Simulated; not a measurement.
# O6EuBa2Re, r2SCAN: a self-consistent calculation at fixed positions

Program: an electronic-structure code (development build), plane waves with its own PAW datasets. The cell is a known structure type with other elements put in, at an estimated volume. It was generated, and needn't be a real material.

## Input

Lengths are in Å, energies in eV and positions fractional. Keys for the starting density, mixing and convergence are left out.

```yaml
crystal:
  lattice:
    - [0.0, 4.22864744, 4.22864744]
    - [4.22864744, 0.0, 4.22864744]
    - [4.22864744, 4.22864744, 0.0]
  atoms:
    - { symbol: O, position: [0.75, 0.25, 0.25] }
    - { symbol: O, position: [0.25, 0.75, 0.25] }
    - { symbol: O, position: [0.25, 0.75, 0.75] }
    - { symbol: O, position: [0.75, 0.25, 0.75] }
    - { symbol: O, position: [0.25, 0.25, 0.75] }
    - { symbol: O, position: [0.75, 0.75, 0.25] }
    - { symbol: Eu, position: [0.5, 0.5, 0.5], spin: 7.0 }
    - { symbol: Ba, position: [0.25, 0.25, 0.25] }
    - { symbol: Ba, position: [0.75, 0.75, 0.75] }
    - { symbol: Re, position: [0.0, 0.0, 0.0], spin: 2.0 }
kpoints:
  mp_grid: { grid: [4, 4, 4], shift: [0.0, 0.0, 0.0] }
magnetization:
  spin_polarized: true
scf:
  occupations: { method: cold, width: 0.083 }
hamiltonian:
  pseudopotentials: { kind: paw }
  xc: r2scan
total_charge: -1
basis:
  ecutwfc: 500
```

## Result

- Free energy: -34999.0808 eV per cell, -3499.9081 eV per atom (its zero depends on the PAW datasets)
- Energy extrapolated to zero smearing: -34999.0808 eV per cell
- Valence electrons: 89
- k-points at the start of the run: 36 (the crystal's symmetry wasn't imposed)
- Spin: collinear
- Total spin moment of the cell: about 3.0 μB

Electrons near each atom are the smooth valence density's integral over a sphere (radii in Å: O 0.95, Eu 1.40, Ba 1.40, Re 1.40). The spheres may overlap, only waves up to 11 Å⁻¹ are summed, and the values aren't ionic charges. The spin moments are the program's own, from other spheres that don't overlap.

| Atom | Electrons | Spin moment, μB |
|---|---|---|
| O 1 | 5.75 | -0.08 |
| O 2 | 5.75 | -0.08 |
| O 3 | 5.75 | -0.08 |
| O 4 | 5.75 | -0.08 |
| O 5 | 5.75 | -0.08 |
| O 6 | 5.75 | -0.08 |
| Eu 7 | 15.50 | 5.73 |
| Ba 8 | 7.38 | 0.00 |
| Ba 9 | 7.38 | 0.00 |
| Re 10 | 13.65 | -1.55 |

Long-wave Fourier components of the smooth valence density, as its integral over the cell times exp(-iG·r), in electrons:

| h k l | d, Å | Re | Im |
|---|---|---|---|
| 0 0 1 | 4.883 | -1.72 | 0.00 |
| 0 1 0 | 4.883 | -1.72 | 0.00 |
| 1 0 0 | 4.883 | -1.72 | 0.00 |
| 1 1 1 | 4.883 | -1.72 | 0.00 |
| 0 1 1 | 4.229 | 22.6 | 0.00 |
| 1 0 1 | 4.229 | 22.6 | 0.00 |
| 1 1 0 | 4.229 | 22.6 | 0.00 |
| 0 1 -1 | 2.990 | 15.3 | 0.00 |
| 1 0 -1 | 2.990 | 15.3 | 0.00 |
| 1 1 2 | 2.990 | 15.3 | 0.00 |
| 1 2 1 | 2.990 | 15.3 | 0.00 |
| 1 -1 0 | 2.990 | 15.3 | 0.00 |
| 2 1 1 | 2.990 | 15.3 | 0.00 |
| 0 1 2 | 2.550 | -1.44 | 0.00 |

This state isn't known to be the ground state.
